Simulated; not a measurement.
# In2Sb2Bi, BLYP +U: a self-consistent calculation at fixed positions

Program: an electronic-structure code (development build), plane waves with its own PAW datasets. The cell is a known structure type with other elements put in, at an estimated volume. It was generated, and needn't be a real material.

## Input

Lengths are in Å, energies in eV and positions fractional. Keys for the starting density, mixing and convergence are left out.

```yaml
crystal:
  lattice:
    - [4.954829, 0.0, 0.0]
    - [-2.477415, 4.291009, 0.0]
    - [0.0, 0.0, 8.151459]
  atoms:
    - { symbol: In, position: [0.3333, 0.6667, 0.6308] }
    - { symbol: In, position: [0.6667, 0.3333, 0.3692] }
    - { symbol: Sb, position: [0.6667, 0.3333, 0.7471] }
    - { symbol: Sb, position: [0.3333, 0.6667, 0.2529] }
    - { symbol: Bi, position: [0.0, 0.0, 0.0] }
kpoints:
  mp_grid: { grid: [4, 4, 3], shift: [0.0, 0.0, 0.0] }
magnetization:
  spin_polarized: false
scf:
  occupations: { method: fermi_dirac }
  lower_state_search: "off"
hamiltonian:
  pseudopotentials: { kind: paw }
  xc: blyp
  hubbard:
    projectors: all-electron-ortho-atomic
    sites: [{ species: In, l: d, u_eff: 8.03 }]
basis:
  ecutwfc: 420
```

## Result

- Free energy: -36655.0074 eV per cell, -7331.0015 eV per atom (its zero depends on the PAW datasets)
- Energy extrapolated to zero smearing: -36654.9447 eV per cell
- Valence electrons: 71
- k-points at the start of the run: 17
- Spin: not polarised

Electrons near each atom are the smooth valence density's integral over a sphere (radii in Å: In 1.40, Sb 1.40, Bi 1.40). The spheres may overlap, only waves up to 11 Å⁻¹ are summed, and the values aren't ionic charges.

| Atom | Electrons |
|---|---|
| In 1 | 11.42 |
| In 2 | 11.42 |
| Sb 3 | 13.07 |
| Sb 4 | 13.07 |
| Bi 5 | 12.66 |

Eigenvalues of the Hubbard occupation matrices (for one spin):

- In 1 4d: 1.00 1.00 1.00 1.00 1.00
- In 2 4d: 1.00 1.00 1.00 1.00 1.00

Long-wave Fourier components of the smooth valence density, as its integral over the cell times exp(-iG·r), in electrons:

| h k l | d, Å | Re | Im |
|---|---|---|---|
| 0 0 1 | 8.152 | -3.11 | 0.00 |
| 0 1 0 | 4.291 | -10.3 | 0.00 |
| 1 0 0 | 4.291 | -10.3 | 0.00 |
| 1 -1 0 | 4.291 | -10.4 | 0.00 |
| 0 0 2 | 4.076 | -13.1 | 0.00 |
| 0 1 1 | 3.797 | 22.9 | 0.00 |
| 0 1 -1 | 3.797 | 9.24 | 0.00 |
| 1 0 1 | 3.797 | 9.24 | 0.00 |
| 1 0 -1 | 3.797 | 22.9 | 0.00 |
| 1 -1 1 | 3.797 | 22.9 | 0.00 |
| 1 -1 -1 | 3.797 | 9.25 | 0.00 |
| 0 1 2 | 2.955 | 29.3 | 0.00 |
| 0 1 -2 | 2.955 | 4.64 | 0.00 |
| 1 0 2 | 2.955 | 4.64 | 0.00 |

This state isn't known to be the ground state.
